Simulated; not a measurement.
# Sr2MgO2Cl2, r2SCAN: a self-consistent calculation at fixed positions

Program: an electronic-structure code (development build), plane waves with its own PAW datasets. The cell is a known structure type with other elements put in, then strained and with its atoms displaced. It was generated, and needn't be a real material.

## Input

Lengths are in Å, energies in eV and positions fractional. Keys for the starting density, mixing and convergence are left out.

```yaml
crystal:
  lattice:
    - [0.032714, 3.993379, -0.032849]
    - [3.942458, 0.032714, -0.091215]
    - [2.166781, 2.077579, -7.846435]
  atoms:
    - { symbol: Sr, position: [0.382143, 0.391286, 0.212717] }
    - { symbol: Sr, position: [0.610494, 0.617371, 0.783923] }
    - { symbol: Mg, position: [0.000404, 0.001348, 0.997472] }
    - { symbol: O, position: [0.502856, 0.997582, 0.996269] }
    - { symbol: O, position: [0.000372, 0.49845, 0.998114] }
    - { symbol: Cl, position: [0.18131, 0.182153, 0.626898] }
    - { symbol: Cl, position: [0.817143, 0.820095, 0.364464] }
kpoints:
  mp_grid: { grid: [5, 5, 3], shift: [0.5, 0.0, 0.0] }
magnetization:
  spin_polarized: false
scf:
  occupations: { method: gaussian, width: 0.0261 }
  lower_state_search: "off"
hamiltonian:
  pseudopotentials: { kind: paw }
  xc: r2scan
basis:
  ecutwfc: 500
```

## Result

- Free energy: -12355.8619 eV per cell, -1765.1231 eV per atom (its zero depends on the PAW datasets)
- Energy extrapolated to zero smearing: -12355.8619 eV per cell
- Valence electrons: 56
- k-points at the start of the run: 38
- Spin: not polarised

Electrons near each atom are the smooth valence density's integral over a sphere (radii in Å: Sr 1.40, Mg 1.40, O 0.95, Cl 1.28). The spheres may overlap, only waves up to 11 Å⁻¹ are summed, and the values aren't ionic charges.

| Atom | Electrons |
|---|---|
| Sr 1 | 8.08 |
| Sr 2 | 8.08 |
| Mg 3 | 9.89 |
| O 4 | 5.77 |
| O 5 | 5.77 |
| Cl 6 | 6.28 |
| Cl 7 | 6.28 |

Long-wave Fourier components of the smooth valence density, as its integral over the cell times exp(-iG·r), in electrons:

| h k l | d, Å | Re | Im |
|---|---|---|---|
| 0 0 1 | 7.777 | 16.3 | 0.16 |
| 0 0 2 | 3.889 | 6.93 | 0.35 |
| 1 0 1 | 3.882 | 1.76 | -0.08 |
| 0 1 1 | 3.861 | 1.74 | 0.38 |
| 1 0 0 | 3.853 | 2.70 | -0.13 |
| 0 1 0 | 3.777 | 2.72 | 0.18 |
| 0 1 2 | 3.208 | 4.01 | -0.07 |
| 1 0 2 | 3.188 | 3.95 | -0.08 |
| 1 0 -1 | 3.139 | 4.70 | 0.22 |
| 0 1 -1 | 3.069 | 4.67 | -0.13 |
| 1 1 1 | 2.827 | 13.1 | 0.07 |
| 1 -1 0 | 2.782 | 12.8 | 0.74 |
| 1 1 2 | 2.695 | -3.60 | -0.36 |
| 1 -1 -1 | 2.637 | -3.95 | 0.41 |

This state isn't known to be the ground state.
